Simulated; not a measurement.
# Sb2TeSe2, r2SCAN: a self-consistent calculation at fixed positions

Program: an electronic-structure code (development build), plane waves with its own PAW datasets. The cell is a slab in vacuum. It was generated, and needn't be a real material.

## Input

Lengths are in Å, energies in eV and positions fractional. Keys for the starting density, mixing and convergence are left out.

```yaml
crystal:
  lattice:
    - [10.049469, 0.0, 0.0]
    - [-0.813707, 4.054466, 0.0]
    - [0.0, 0.0, 20.38809974]
  atoms:
    - { symbol: Sb, position: [0.141649, 0.80059, 0.57431387] }
    - { symbol: Sb, position: [0.759997, 0.61249, 0.42568613] }
    - { symbol: Te, position: [0.601065, 0.558755, 0.54393975] }
    - { symbol: Se, position: [0.321217, 0.894142, 0.47097976] }
    - { symbol: Se, position: [0.984879, 0.165122, 0.50480144] }
kpoints:
  mp_grid: { grid: [2, 5, 1], shift: [0.0, 0.5, 0.0] }
magnetization:
  spin_polarized: false
scf:
  occupations: { method: fermi_dirac }
hamiltonian:
  pseudopotentials: { kind: paw }
  xc: r2scan
basis:
  ecutwfc: 500
efield:
  axis: 3
  dipole_correction: true
```

## Result

- Free energy: -30946.1066 eV per cell, -6189.2213 eV per atom (its zero depends on the PAW datasets)
- Energy extrapolated to zero smearing: -30946.0170 eV per cell
- Valence electrons: 78
- k-points at the start of the run: 6
- Spin: not polarised

Electrons near each atom are the smooth valence density's integral over a sphere (radii in Å: Sb 1.40, Te 1.40, Se 1.40). The spheres may overlap, only waves up to 11 Å⁻¹ are summed, and the values aren't ionic charges.

| Atom | Electrons |
|---|---|
| Sb 1 | 12.80 |
| Sb 2 | 12.79 |
| Te 3 | 13.87 |
| Se 4 | 14.66 |
| Se 5 | 14.73 |

Long-wave Fourier components of the smooth valence density, as the integral over the cell of the density times exp(-iG·r), in electrons:

| h k l | d, Å | Re | Im |
|---|---|---|---|
| 0 0 1 | 20.388 | -73.0 | 1.88 |
| 0 0 2 | 10.194 | 59.5 | -3.33 |
| 1 0 0 | 9.853 | 6.21 | -0.36 |
| 1 0 1 | 8.871 | 0.32 | 2.74 |
| 1 0 -1 | 8.871 | -11.7 | -1.07 |
| 1 0 2 | 7.085 | -5.13 | -5.25 |
| 1 0 -2 | 7.085 | 13.9 | 1.08 |
| 0 0 3 | 6.796 | -41.4 | 4.07 |
| 1 0 3 | 5.594 | 6.13 | 7.13 |
| 1 0 -3 | 5.594 | -11.9 | 0.26 |
| 0 0 4 | 5.097 | 22.9 | -4.02 |
| 2 0 0 | 4.926 | -5.65 | -9.06 |
| 2 0 1 | 4.789 | 14.9 | 14.6 |
| 2 0 -1 | 4.789 | -6.79 | 0.47 |

This state isn't known to be the ground state.
